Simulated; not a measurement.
# Eu2V2O8, BLYP +U: a self-consistent calculation at fixed positions

Program: an electronic-structure code (development build), plane waves with its own PAW datasets. The cell is a known structure type with other elements put in, then strained and with its atoms displaced. It was generated, and needn't be a real material.

## Input

Lengths are in Å, energies in eV and positions fractional. Keys for the starting density, mixing and convergence are left out.

```yaml
crystal:
  lattice:
    - [0.18216, 5.200647, -0.052465]
    - [5.152071, 0.18216, 0.127162]
    - [2.525504, 2.74983, -5.529307]
  atoms:
    - { symbol: Eu, position: [0.875171, 0.624516, 0.755642] }
    - { symbol: Eu, position: [0.132482, 0.381361, 0.246093] }
    - { symbol: V, position: [0.38097, 0.120309, 0.750053] }
    - { symbol: V, position: [0.624996, 0.868715, 0.252988] }
    - { symbol: O, position: [0.712383, 0.347868, 0.595782] }
    - { symbol: O, position: [0.851483, 0.697082, 0.085347] }
    - { symbol: O, position: [0.20161, 0.06437, 0.590618] }
    - { symbol: O, position: [0.557458, 0.204338, 0.088098] }
    - { symbol: O, position: [0.288975, 0.651422, 0.402477] }
    - { symbol: O, position: [0.147759, 0.301556, 0.91169] }
    - { symbol: O, position: [0.797064, 0.937276, 0.415055] }
    - { symbol: O, position: [0.430698, 0.79195, 0.912698] }
kpoints:
  mp_grid: { grid: [4, 4, 3], shift: [0.0, 0.0, 0.0] }
magnetization:
  spin_polarized: false
scf:
  occupations: { method: methfessel_paxton, width: 0.0143 }
hamiltonian:
  pseudopotentials: { kind: paw }
  xc: blyp
  hubbard:
    projectors: all-electron-ortho-atomic
    sites:
      - { species: Eu, l: f, u_eff: 6.63 }
      - { species: V, l: d, u_eff: 6.68 }
basis:
  ecutwfc: 420
```

## Result

- Free energy: -27954.4749 eV per cell, -2329.5396 eV per atom (its zero depends on the PAW datasets)
- Energy extrapolated to zero smearing: -27954.4749 eV per cell
- Valence electrons: 108
- k-points at the start of the run: 26
- Spin: not polarised

Electrons near each atom are the smooth valence density's integral over a sphere (radii in Å: Eu 1.40, V 1.40, O 0.95). The spheres may overlap, only waves up to 11 Å⁻¹ are summed, and the values aren't ionic charges.

| Atom | Electrons |
|---|---|
| Eu 1 | 14.64 |
| Eu 2 | 14.65 |
| V 3 | 14.10 |
| V 4 | 13.96 |
| O 5 | 5.73 |
| O 6 | 5.81 |
| O 7 | 5.72 |
| O 8 | 5.75 |
| O 9 | 5.74 |
| O 10 | 5.79 |
| O 11 | 5.70 |
| O 12 | 5.80 |

Eigenvalues of the Hubbard occupation matrices (for one spin):

- Eu 1 4f: 0.01 0.01 0.01 0.02 1.00 1.00 1.00
- Eu 2 4f: 0.01 0.01 0.01 0.02 1.00 1.00 1.00
- V 3 3d: 0.24 0.27 0.33 0.34 0.37
- V 4 3d: 0.23 0.27 0.33 0.34 0.37

Long-wave Fourier components of the smooth valence density, as its integral over the cell times exp(-iG·r), in electrons:

| h k l | d, Å | Re | Im |
|---|---|---|---|
| 0 0 1 | 5.560 | 0.95 | 0.19 |
| 0 1 0 | 4.758 | -0.91 | 0.75 |
| 1 0 1 | 4.745 | -1.10 | -0.02 |
| 1 0 0 | 4.662 | -0.02 | -0.49 |
| 0 1 1 | 4.575 | -0.44 | 0.99 |
| 1 1 1 | 3.788 | 0.29 | 0.04 |
| 1 -1 0 | 3.528 | -0.89 | -0.06 |
| 1 1 0 | 3.162 | -36.5 | 0.55 |
| 1 1 2 | 3.101 | 34.3 | -0.45 |
| 0 1 -1 | 3.082 | -8.02 | -0.68 |
| 1 0 2 | 3.050 | 6.80 | 0.50 |
| 1 -1 1 | 3.050 | 35.0 | -1.41 |
| 1 0 -1 | 2.984 | -5.06 | -0.74 |
| 0 1 2 | 2.936 | -7.16 | -0.59 |

This state isn't known to be the ground state.
